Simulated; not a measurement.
# Nb2MnBa3O9, PBE: a self-consistent calculation at fixed positions

Program: an electronic-structure code (development build), plane waves with its own PAW datasets. The cell is strained, with displaced atoms. It was generated, and needn't be a real material.

## Input

Lengths are in Å, energies in eV and positions fractional. Keys for the starting density, mixing and convergence are left out.

```yaml
crystal:
  lattice:
    - [2.900533, 4.98733, 0.01676]
    - [-2.859487, 4.963638, 0.00322]
    - [0.016641, 0.014178, 7.044396]
  atoms:
    - { symbol: Nb, position: [0.336909, 0.314916, 0.173715], spin: 1.0 }
    - { symbol: Nb, position: [0.648401, 0.666881, 0.823364], spin: -1.0 }
    - { symbol: Mn, position: [0.00803, 0.998153, 0.502188], spin: -4.5 }
    - { symbol: Ba, position: [0.978634, 0.018024, 0.998547], spin: 0.0 }
    - { symbol: Ba, position: [0.343008, 0.333988, 0.65489], spin: 0.0 }
    - { symbol: Ba, position: [0.680406, 0.656939, 0.335736], spin: 0.0 }
    - { symbol: O, position: [0.509837, 0.491211, 0.994521], spin: 0.0 }
    - { symbol: O, position: [0.001744, 0.494057, 0.997506], spin: 0.0 }
    - { symbol: O, position: [0.501122, 0.002795, 0.006992], spin: 0.0 }
    - { symbol: O, position: [0.15248, 0.180245, 0.328275], spin: 0.0 }
    - { symbol: O, position: [0.644038, 0.182538, 0.322264], spin: 0.0 }
    - { symbol: O, position: [0.182635, 0.639175, 0.305937], spin: 0.0 }
    - { symbol: O, position: [0.337346, 0.826883, 0.680852], spin: 0.0 }
    - { symbol: O, position: [0.823538, 0.833357, 0.682207], spin: 0.0 }
    - { symbol: O, position: [0.825868, 0.340336, 0.676441], spin: 0.0 }
kpoints:
  mp_grid: { grid: [4, 4, 3], shift: [0.0, 0.0, 0.0] }
magnetization:
  spin_polarized: true
scf:
  occupations: { method: fermi_dirac }
hamiltonian:
  pseudopotentials: { kind: paw }
  xc: pbe
basis:
  ecutwfc: 420
```

## Result

- Free energy: -35976.8995 eV per cell, -2398.4600 eV per atom (its zero depends on the PAW datasets)
- Energy extrapolated to zero smearing: -35976.8883 eV per cell
- Valence electrons: 125
- k-points at the start of the run: 26
- Spin: collinear
- Total spin moment of the cell: about -5.0 μB

Electrons near each atom are the smooth valence density's integral over a sphere (radii in Å: Nb 1.40, Mn 1.40, Ba 1.40, O 0.95). The spheres may overlap, only waves up to 11 Å⁻¹ are summed, and the values aren't ionic charges. The spin moments are the program's own, from other spheres that don't overlap.

| Atom | Electrons | Spin moment, μB |
|---|---|---|
| Nb 1 | 12.47 | -0.03 |
| Nb 2 | 12.24 | -0.04 |
| Mn 3 | 14.40 | -3.88 |
| Ba 4 | 7.44 | 0.00 |
| Ba 5 | 7.42 | 0.00 |
| Ba 6 | 7.41 | 0.00 |
| O 7 | 5.76 | -0.01 |
| O 8 | 5.71 | -0.01 |
| O 9 | 5.78 | -0.01 |
| O 10 | 5.76 | -0.04 |
| O 11 | 5.77 | -0.03 |
| O 12 | 5.76 | -0.04 |
| O 13 | 5.78 | -0.03 |
| O 14 | 5.72 | -0.04 |
| O 15 | 5.75 | -0.04 |

Long-wave Fourier components of the smooth valence density, as its integral over the cell times exp(-iG·r), in electrons:

| h k l | d, Å | Re | Im |
|---|---|---|---|
| 0 0 1 | 7.044 | -1.53 | 0.09 |
| 1 0 0 | 5.003 | 0.70 | 0.46 |
| 1 1 0 | 4.975 | 2.70 | -0.90 |
| 0 1 0 | 4.967 | 1.51 | -2.68 |
| 1 0 1 | 4.091 | -28.9 | 0.30 |
| 1 1 1 | 4.072 | -0.36 | 2.93 |
| 1 0 -1 | 4.067 | -1.00 | 1.78 |
| 0 1 -1 | 4.063 | 1.16 | -0.78 |
| 1 1 -1 | 4.056 | -28.8 | -1.97 |
| 0 1 1 | 4.056 | -29.1 | 0.29 |
| 0 0 2 | 3.522 | -1.42 | -0.78 |
| 1 0 2 | 2.888 | 4.84 | 0.16 |
| 2 1 0 | 2.885 | 19.0 | -0.78 |
| 1 1 2 | 2.880 | 19.4 | -0.03 |

This state isn't known to be the ground state.
